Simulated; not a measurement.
# Se4Al2Cu2, PBE +U: a self-consistent calculation at fixed positions

Program: an electronic-structure code (development build), plane waves with its own PAW datasets. The cell is a known structure type with other elements put in, then strained and with its atoms displaced. It was generated, and needn't be a real material.

## Input

Lengths are in Å, energies in eV and positions fractional. Keys for the starting density, mixing and convergence are left out.

```yaml
crystal:
  lattice:
    - [-0.035646, 5.533183, -0.02445]
    - [5.684842, -0.035646, -0.027536]
    - [2.851605, 2.772749, -5.577433]
  atoms:
    - { symbol: Se, position: [0.408289, 0.420728, 0.724031] }
    - { symbol: Se, position: [0.591749, 0.140906, 0.230684] }
    - { symbol: Se, position: [0.882913, 0.838621, 0.730874] }
    - { symbol: Se, position: [0.104345, 0.629803, 0.246302] }
    - { symbol: Al, position: [0.540968, 0.497187, 0.958211] }
    - { symbol: Al, position: [0.280654, 0.75666, 0.466708] }
    - { symbol: Cu, position: [0.956384, 0.973605, 0.066639] }
    - { symbol: Cu, position: [0.780284, 0.299684, 0.495595] }
kpoints:
  mp_grid: { grid: [4, 4, 3], shift: [0.5, 0.5, 0.0] }
magnetization:
  spin_polarized: true
scf:
  occupations: { method: fermi_dirac, width: 0.0791 }
hamiltonian:
  pseudopotentials: { kind: paw }
  xc: pbe
  hubbard:
    projectors: all-electron-ortho-atomic
    sites:
      - { species: Cu, l: d, u_eff: 2.35 }
      - { species: Se, l: p, u_eff: 0.0 }
    v: [{ species: [Cu, Se], l: [d, p], v: 1.24, r_cut: 2.519 }]
basis:
  ecutwfc: 420
```

## Result

- Free energy: -36204.2483 eV per cell, -4525.5310 eV per atom (its zero depends on the PAW datasets)
- Energy extrapolated to zero smearing: -36204.2483 eV per cell
- Valence electrons: 108
- k-points at the start of the run: 24
- Spin: collinear, with every site's spin moment under 0.01 μB

Electrons near each atom are the smooth valence density's integral over a sphere (radii in Å: Se 1.40, Al 1.40, Cu 1.40). The spheres may overlap, only waves up to 11 Å⁻¹ are summed, and the values aren't ionic charges.

| Atom | Electrons |
|---|---|
| Se 1 | 15.32 |
| Se 2 | 15.36 |
| Se 3 | 15.25 |
| Se 4 | 15.45 |
| Al 5 | 2.67 |
| Al 6 | 2.43 |
| Cu 7 | 18.56 |
| Cu 8 | 18.75 |

Long-wave Fourier components of the smooth valence density, as the integral over the cell of the density times exp(-iG·r), in electrons:

| h k l | d, Å | Re | Im |
|---|---|---|---|
| 0 0 1 | 5.551 | -3.46 | -7.59 |
| 0 1 1 | 5.080 | 16.4 | 4.80 |
| 0 1 0 | 5.040 | 4.57 | -7.37 |
| 1 0 1 | 4.969 | 9.31 | -17.7 |
| 1 0 0 | 4.934 | 15.9 | 21.1 |
| 1 -1 0 | 3.990 | 0.29 | -8.77 |
| 1 1 1 | 3.940 | 2.62 | 12.6 |
| 1 -1 -1 | 3.241 | 27.4 | -36.1 |
| 1 -1 1 | 3.239 | 22.7 | 41.8 |
| 1 1 2 | 3.233 | 36.9 | -55.8 |
| 1 1 0 | 3.193 | 28.8 | 42.6 |
| 0 1 2 | 3.115 | 10.4 | -26.9 |
| 1 0 2 | 3.089 | 16.2 | 8.42 |
| 0 1 -1 | 3.088 | 22.9 | 23.9 |

This state isn't known to be the ground state.
